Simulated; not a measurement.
# F2Na5CuS, a composed functional: a self-consistent calculation at fixed positions

Program: an electronic-structure code (development build), plane waves with its own PAW datasets. The cell is a known structure type with other elements put in, at an estimated volume. It was generated, and needn't be a real material.

## Input

Lengths are in Å, energies in eV and positions fractional. Keys for the starting density, mixing and convergence are left out.

```yaml
crystal:
  lattice:
    - [4.658019, 0.0, 0.0]
    - [0.0, 4.658019, 0.0]
    - [0.0, 0.0, 8.386379]
  atoms:
    - { symbol: F, position: [0.0, 0.0, 0.2198] }
    - { symbol: F, position: [0.0, 0.0, 0.7802] }
    - { symbol: Na, position: [0.5, 0.0, 0.2622] }
    - { symbol: Na, position: [0.0, 0.5, 0.2622] }
    - { symbol: Na, position: [0.5, 0.0, 0.7378] }
    - { symbol: Na, position: [0.0, 0.5, 0.7378] }
    - { symbol: Cu, position: [0.0, 0.0, 0.0] }
    - { symbol: Na, position: [0.0, 0.0, 0.5] }
    - { symbol: S, position: [0.5, 0.5, 0.5] }
kpoints:
  mp_grid: { grid: [4, 4, 2], shift: [0.0, 0.0, 0.5] }
magnetization:
  spin_polarized: false
scf:
  occupations: { method: fermi_dirac, width: 0.059 }
  lower_state_search: "off"
hamiltonian:
  pseudopotentials: { kind: paw }
  xc:
    exchange: { pbe: { weight: 1.0, kappa: 0.942, mu: 0.2211 } }
    correlation: lyp
basis:
  ecutwfc: 420
```

## Result

- Free energy: -16599.3598 eV per cell, -1844.3733 eV per atom (its zero depends on the PAW datasets)
- Energy extrapolated to zero smearing: -16599.3368 eV per cell
- Valence electrons: 84
- k-points at the start of the run: 6
- Spin: not polarised

Electrons near each atom are the smooth valence density's integral over a sphere (radii in Å: F 0.96, Na 1.40, Cu 1.40, S 1.32). The spheres may overlap, only waves up to 11 Å⁻¹ are summed, and the values aren't ionic charges.

| Atom | Electrons |
|---|---|
| F 1 | 6.75 |
| F 2 | 6.75 |
| Na 3 | 8.31 |
| Na 4 | 8.31 |
| Na 5 | 8.31 |
| Na 6 | 8.31 |
| Cu 7 | 18.90 |
| Na 8 | 8.30 |
| S 9 | 5.23 |

Long-wave Fourier components of the smooth valence density, as its integral over the cell times exp(-iG·r), in electrons:

| h k l | d, Å | Re | Im |
|---|---|---|---|
| 0 0 1 | 8.386 | 4.39 | 0.00 |
| 0 1 0 | 4.658 | 32.6 | 0.00 |
| 1 0 0 | 4.658 | 32.6 | 0.00 |
| 0 0 2 | 4.193 | -12.8 | 0.00 |
| 0 1 1 | 4.072 | 15.2 | 0.00 |
| 0 1 -1 | 4.072 | 15.2 | 0.00 |
| 1 0 1 | 4.072 | 15.2 | 0.00 |
| 1 0 -1 | 4.072 | 15.2 | 0.00 |
| 1 1 0 | 3.294 | 9.03 | 0.00 |
| 1 -1 0 | 3.294 | 9.03 | 0.00 |
| 0 1 2 | 3.116 | 8.21 | 0.00 |
| 0 1 -2 | 3.116 | 8.21 | 0.00 |
| 1 0 2 | 3.116 | 8.21 | 0.00 |
| 1 0 -2 | 3.116 | 8.21 | 0.00 |

This state isn't known to be the ground state.
